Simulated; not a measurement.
# Nb2S2C, r2SCAN +U with spin-orbit coupling: a self-consistent calculation at fixed positions

Program: an electronic-structure code (development build), plane waves with its own PAW datasets. The cell is strained, with displaced atoms. It was generated, and needn't be a real material.

## Input

Lengths are in Å, energies in eV and positions fractional. Keys for the starting density, mixing and convergence are left out.

```yaml
crystal:
  lattice:
    - [3.146896, -0.058744, 0.042102]
    - [-1.624322, 2.77023, -0.027936]
    - [0.110079, -0.020787, 8.435709]
  atoms:
    - { symbol: Nb, position: [0.392848, 0.696686, 0.129207], spin: 1, spin_axis: [-0.04736, -0.39013, 0.91954] }
    - { symbol: Nb, position: [0.65301, 0.313565, 0.863836], spin: 1, spin_axis: [-0.04736, -0.39013, 0.91954] }
    - { symbol: S, position: [0.311031, 0.606863, 0.664387] }
    - { symbol: S, position: [0.659649, 0.330112, 0.325464] }
    - { symbol: C, position: [0.016759, 0.98932, 0.998139] }
kpoints:
  mp_grid: { grid: [7, 7, 2], shift: [0.5, 0.0, 0.0] }
magnetization:
  noncollinear: true
  spin_orbit: true
scf:
  occupations: { method: gaussian, width: 0.0144 }
hamiltonian:
  pseudopotentials: { kind: paw_fr }
  xc: r2scan
  hubbard:
    projectors: all-electron-ortho-atomic
    sites: [{ species: Nb, l: d, u_eff: 2.97 }]
basis:
  ecutwfc: 500
```

## Result

- Free energy: -11176.1684 eV per cell, -2235.2337 eV per atom (its zero depends on the PAW datasets)
- Energy extrapolated to zero smearing: -11176.1683 eV per cell
- Valence electrons: 42
- k-points at the start of the run: 98
- Spin: spinor wavefunctions
- Total spin moment of the cell: about (0.0, 0.0, 0.0) μB

Electrons near each atom are the smooth valence density's integral over a sphere (radii in Å: Nb 1.40, S 1.32, C 1.06). The spheres may overlap, only waves up to 11 Å⁻¹ are summed, and the values aren't ionic charges. The spin moments are the program's own, under a smooth weight round each atom that overlaps its neighbours', so an atom can show some of a neighbour's spin and they needn't add up to the total.

| Atom | Electrons | Spin moment (x, y, z), μB |
|---|---|---|
| Nb 1 | 11.95 | 0.00, -0.01, 0.01 |
| Nb 2 | 11.89 | 0.00, 0.00, 0.01 |
| S 3 | 5.47 | 0.00, 0.00, 0.00 |
| S 4 | 5.50 | 0.00, 0.00, 0.00 |
| C 5 | 4.36 | 0.00, 0.00, 0.00 |

Eigenvalues of the Hubbard occupation matrices (spin and orbital together):

- Nb 1 4d: 0.33 0.34 0.39 0.39 0.40 0.41 0.44 0.44 0.45 0.46
- Nb 2 4d: 0.33 0.33 0.39 0.39 0.41 0.41 0.43 0.44 0.45 0.46

Long-wave Fourier components of the smooth valence density, as the integral over the cell of the density times exp(-iG·r), in electrons:

| h k l | d, Å | Re | Im |
|---|---|---|---|
| 0 0 1 | 8.433 | 14.3 | 0.22 |
| 0 0 2 | 4.217 | -2.78 | -0.28 |
| 0 0 3 | 2.811 | -3.06 | -0.14 |
| 1 -1 0 | 2.772 | -4.87 | 0.40 |
| 0 1 0 | 2.739 | -4.98 | -0.28 |
| 1 0 0 | 2.684 | -7.85 | 0.76 |
| 1 -1 1 | 2.653 | 3.86 | -0.53 |
| 1 -1 -1 | 2.614 | -4.85 | 0.52 |
| 0 1 -1 | 2.609 | -4.67 | 1.36 |
| 0 1 1 | 2.602 | 5.78 | -0.25 |
| 1 0 1 | 2.573 | -5.22 | 1.67 |
| 1 0 -1 | 2.543 | 0.67 | -0.53 |
| 1 -1 2 | 2.344 | 13.9 | -1.01 |
| 0 1 -2 | 2.302 | -7.50 | 0.64 |

This state isn't known to be the ground state.
